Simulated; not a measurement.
# Fe3Ni8ClPb4, a composed functional: a self-consistent calculation at fixed positions

Program: an electronic-structure code (development build), plane waves with its own PAW datasets. The cell is a known structure type with other elements put in, then strained and with its atoms displaced. It was generated, and needn't be a real material.

## Input

Lengths are in Å, energies in eV and positions fractional. Keys for the starting density, mixing and convergence are left out.

```yaml
crystal:
  lattice:
    - [4.093225, 0.028872, 0.026124]
    - [0.028872, 3.991267, 0.013752]
    - [0.102148, 0.053771, 16.134491]
  atoms:
    - { symbol: Fe, position: [0.993912, 0.98833, 0.498464] }
    - { symbol: Ni, position: [0.996564, 0.492577, 0.50165] }
    - { symbol: Ni, position: [0.490745, 4.4e-05, 0.499718] }
    - { symbol: Cl, position: [0.003612, 0.989645, 0.998379] }
    - { symbol: Pb, position: [0.503076, 0.49672, 0.116688] }
    - { symbol: Pb, position: [0.502969, 0.515532, 0.8826] }
    - { symbol: Pb, position: [0.502884, 0.496198, 0.379795] }
    - { symbol: Pb, position: [0.509337, 0.493194, 0.620742] }
    - { symbol: Fe, position: [0.001252, 0.002941, 0.245289] }
    - { symbol: Fe, position: [0.980149, 0.9964, 0.757964] }
    - { symbol: Ni, position: [0.016168, 0.992809, 0.369185] }
    - { symbol: Ni, position: [0.004189, 0.99035, 0.631636] }
    - { symbol: Ni, position: [0.99489, 0.50441, 0.210181] }
    - { symbol: Ni, position: [0.501813, 0.998035, 0.215842] }
    - { symbol: Ni, position: [0.997247, 0.498817, 0.789518] }
    - { symbol: Ni, position: [0.504577, 0.992469, 0.787837] }
kpoints:
  mp_grid: { grid: [5, 5, 2], shift: [0.5, 0.0, 0.5] }
magnetization:
  spin_polarized: false
scf:
  occupations: { method: fermi_dirac }
  lower_state_search: "off"
hamiltonian:
  pseudopotentials: { kind: paw }
  xc:
    exchange: { pbe: { weight: 1.0, kappa: 0.897, mu: 0.135 } }
    correlation: pbe
basis:
  ecutwfc: 420
```

## Result

- Free energy: -107878.8436 eV per cell, -6742.4277 eV per atom (its zero depends on the PAW datasets)
- Energy extrapolated to zero smearing: -107878.4872 eV per cell
- Valence electrons: 255
- k-points at the start of the run: 25
- Spin: not polarised

Electrons near each atom are the smooth valence density's integral over a sphere (radii in Å: Fe 1.40, Ni 1.38, Cl 1.28, Pb 1.40). The spheres may overlap, only waves up to 11 Å⁻¹ are summed, and the values aren't ionic charges.

| Atom | Electrons |
|---|---|
| Fe 1 | 17.61 |
| Ni 2 | 18.33 |
| Ni 3 | 18.20 |
| Cl 4 | 6.09 |
| Pb 5 | 12.12 |
| Pb 6 | 12.14 |
| Pb 7 | 11.99 |
| Pb 8 | 11.99 |
| Fe 9 | 16.98 |
| Fe 10 | 17.00 |
| Ni 11 | 18.12 |
| Ni 12 | 17.96 |
| Ni 13 | 18.10 |
| Ni 14 | 18.03 |
| Ni 15 | 18.16 |
| Ni 16 | 18.13 |

Long-wave Fourier components of the smooth valence density, as its integral over the cell times exp(-iG·r), in electrons:

| h k l | d, Å | Re | Im |
|---|---|---|---|
| 0 0 1 | 16.133 | -50.2 | 0.12 |
| 0 0 2 | 8.067 | -34.2 | 1.42 |
| 0 0 3 | 5.378 | -60.4 | 0.58 |
| 1 0 0 | 4.093 | 36.3 | 1.90 |
| 0 0 4 | 4.033 | 41.8 | -1.41 |
| 0 1 0 | 3.991 | 36.4 | 3.53 |
| 1 0 1 | 3.979 | -30.2 | 1.56 |
| 1 0 -1 | 3.955 | -24.4 | 1.25 |
| 0 1 1 | 3.880 | -29.8 | -0.10 |
| 0 1 -1 | 3.868 | -27.2 | 0.60 |
| 1 0 2 | 3.668 | -11.1 | -2.85 |
| 1 0 -2 | 3.631 | -13.6 | -2.32 |
| 0 1 2 | 3.587 | -14.7 | 1.21 |
| 0 1 -2 | 3.568 | -12.6 | -2.58 |

This state isn't known to be the ground state.
